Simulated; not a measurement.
# Pr, PBE: a self-consistent calculation at fixed positions

Program: an electronic-structure code (development build), plane waves with its own PAW datasets. The cell is a known structure type with other elements put in, then strained and with its atoms displaced. It was generated, and needn't be a real material.

## Input

Lengths are in Å, energies in eV and positions fractional. Keys for the starting density, mixing and convergence are left out.

```yaml
crystal:
  lattice:
    - [-2.05086, 2.095549, 2.023249]
    - [2.055485, -2.126603, 2.058927]
    - [2.055336, 2.131078, -2.054303]
  atoms:
    - { symbol: Pr, position: [0.002242, 0.010469, 0.013134] }
kpoints:
  mp_grid: { grid: [6, 6, 6], shift: [0.5, 0.5, 0.0] }
magnetization:
  spin_polarized: false
scf:
  occupations: { method: fermi_dirac }
  lower_state_search: "off"
hamiltonian:
  pseudopotentials: { kind: paw }
  xc: pbe
basis:
  ecutwfc: 420
```

## Result

- Free energy: -6933.8657 eV per cell, -6933.8657 eV per atom (its zero depends on the PAW datasets)
- Energy extrapolated to zero smearing: -6933.6565 eV per cell
- Valence electrons: 13
- k-points at the start of the run: 108
- Spin: not polarised

Electrons near each atom are the smooth valence density's integral over a sphere (radii in Å: Pr 1.40). The spheres may overlap, only waves up to 11 Å⁻¹ are summed, and the values aren't ionic charges.

| Atom | Electrons |
|---|---|
| Pr 1 | 10.44 |

Long-wave Fourier components of the smooth valence density, as its integral over the cell times exp(-iG·r), in electrons:

| h k l | d, Å | Re | Im |
|---|---|---|---|
| 0 1 -1 | 2.958 | 5.43 | 0.09 |
| 0 0 1 | 2.950 | 5.39 | -0.45 |
| 1 -1 0 | 2.944 | 5.39 | 0.28 |
| 1 0 0 | 2.914 | 5.31 | -0.07 |
| 0 1 0 | 2.900 | 5.27 | -0.35 |
| 1 0 -1 | 2.893 | 5.25 | 0.36 |
| 1 -1 1 | 2.113 | 2.93 | -0.09 |
| 1 -1 -1 | 2.055 | 2.71 | 0.37 |
| 1 1 -1 | 2.041 | 2.68 | 0.01 |
| 0 1 -2 | 1.716 | 1.36 | 0.14 |
| 1 -2 1 | 1.715 | 1.36 | 0.05 |
| 1 0 1 | 1.700 | 1.30 | -0.13 |
| 2 -1 0 | 1.697 | 1.28 | 0.05 |
| 1 -2 0 | 1.688 | 1.24 | 0.15 |

This state isn't known to be the ground state.
